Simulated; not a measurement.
# O6Ba2MoCo, PBE +U: a self-consistent calculation at fixed positions

Program: an electronic-structure code (development build), plane waves with its own PAW datasets. The cell is strained, with displaced atoms. It was generated, and needn't be a real material.

## Input

Lengths are in Å, energies in eV and positions fractional. Keys for the starting density, mixing and convergence are left out.

```yaml
crystal:
  lattice:
    - [0.042034, 4.021439, 4.034002]
    - [4.09055, 0.011708, 4.064328]
    - [4.103858, 4.065074, -0.0016]
  atoms:
    - { symbol: O, position: [0.749534, 0.238407, 0.270518] }
    - { symbol: O, position: [0.245041, 0.746786, 0.287725] }
    - { symbol: O, position: [0.253251, 0.742173, 0.753918] }
    - { symbol: O, position: [0.735892, 0.297471, 0.730638] }
    - { symbol: O, position: [0.263471, 0.268214, 0.751409] }
    - { symbol: O, position: [0.749289, 0.713678, 0.267557] }
    - { symbol: Ba, position: [0.243165, 0.282868, 0.235681] }
    - { symbol: Ba, position: [0.739294, 0.739493, 0.750828] }
    - { symbol: Mo, position: [0.4861, 0.485394, 0.501735], spin: 2.0 }
    - { symbol: Co, position: [0.99925, 0.006282, 0.985216], spin: -3.0 }
kpoints:
  mp_grid: { grid: [4, 4, 4], shift: [0.0, 0.5, 0.5] }
magnetization:
  spin_polarized: true
scf:
  occupations: { method: fermi_dirac }
hamiltonian:
  pseudopotentials: { kind: paw }
  xc: pbe
  hubbard:
    projectors: all-electron-ortho-atomic
    sites:
      - { species: Co, l: d, u_eff: 1.77 }
      - { species: Mo, l: d, u_eff: 0.78 }
basis:
  ecutwfc: 420
```

## Result

- Free energy: -25390.9521 eV per cell, -2539.0952 eV per atom (its zero depends on the PAW datasets)
- Energy extrapolated to zero smearing: -25390.9512 eV per cell
- Valence electrons: 87
- k-points at the start of the run: 32
- Spin: collinear
- Total spin moment of the cell: about -3.0 μB

Electrons near each atom are the smooth valence density's integral over a sphere (radii in Å: O 0.95, Ba 1.40, Mo 1.40, Co 1.39). The spheres may overlap, only waves up to 11 Å⁻¹ are summed, and the values aren't ionic charges. The spin moments are the program's own, from other spheres that don't overlap.

| Atom | Electrons | Spin moment, μB |
|---|---|---|
| O 1 | 5.69 | -0.04 |
| O 2 | 5.73 | -0.03 |
| O 3 | 5.68 | -0.07 |
| O 4 | 5.71 | -0.05 |
| O 5 | 5.79 | -0.03 |
| O 6 | 5.68 | -0.05 |
| Ba 7 | 7.42 | 0.00 |
| Ba 8 | 7.42 | 0.00 |
| Mo 9 | 13.82 | -0.03 |
| Co 10 | 16.36 | -2.49 |

Long-wave Fourier components of the smooth valence density, as its integral over the cell times exp(-iG·r), in electrons:

| h k l | d, Å | Re | Im |
|---|---|---|---|
| 0 0 1 | 4.704 | 1.69 | 1.69 |
| 1 1 1 | 4.701 | 2.98 | -0.51 |
| 0 1 0 | 4.684 | -0.84 | -1.18 |
| 1 0 0 | 4.637 | 3.22 | -0.75 |
| 0 1 1 | 4.076 | 23.0 | -0.06 |
| 1 1 0 | 4.050 | 23.4 | 0.93 |
| 1 0 1 | 4.037 | 23.4 | -0.88 |
| 1 1 2 | 2.888 | 17.1 | 5.10 |
| 1 2 1 | 2.883 | 16.6 | -1.00 |
| 0 1 -1 | 2.871 | 17.2 | -0.69 |
| 1 0 -1 | 2.863 | 16.6 | -0.05 |
| 1 -1 0 | 2.849 | 16.8 | -0.66 |
| 2 1 1 | 2.848 | 16.7 | 4.16 |
| 1 2 2 | 2.466 | 2.38 | -0.02 |

This state isn't known to be the ground state.
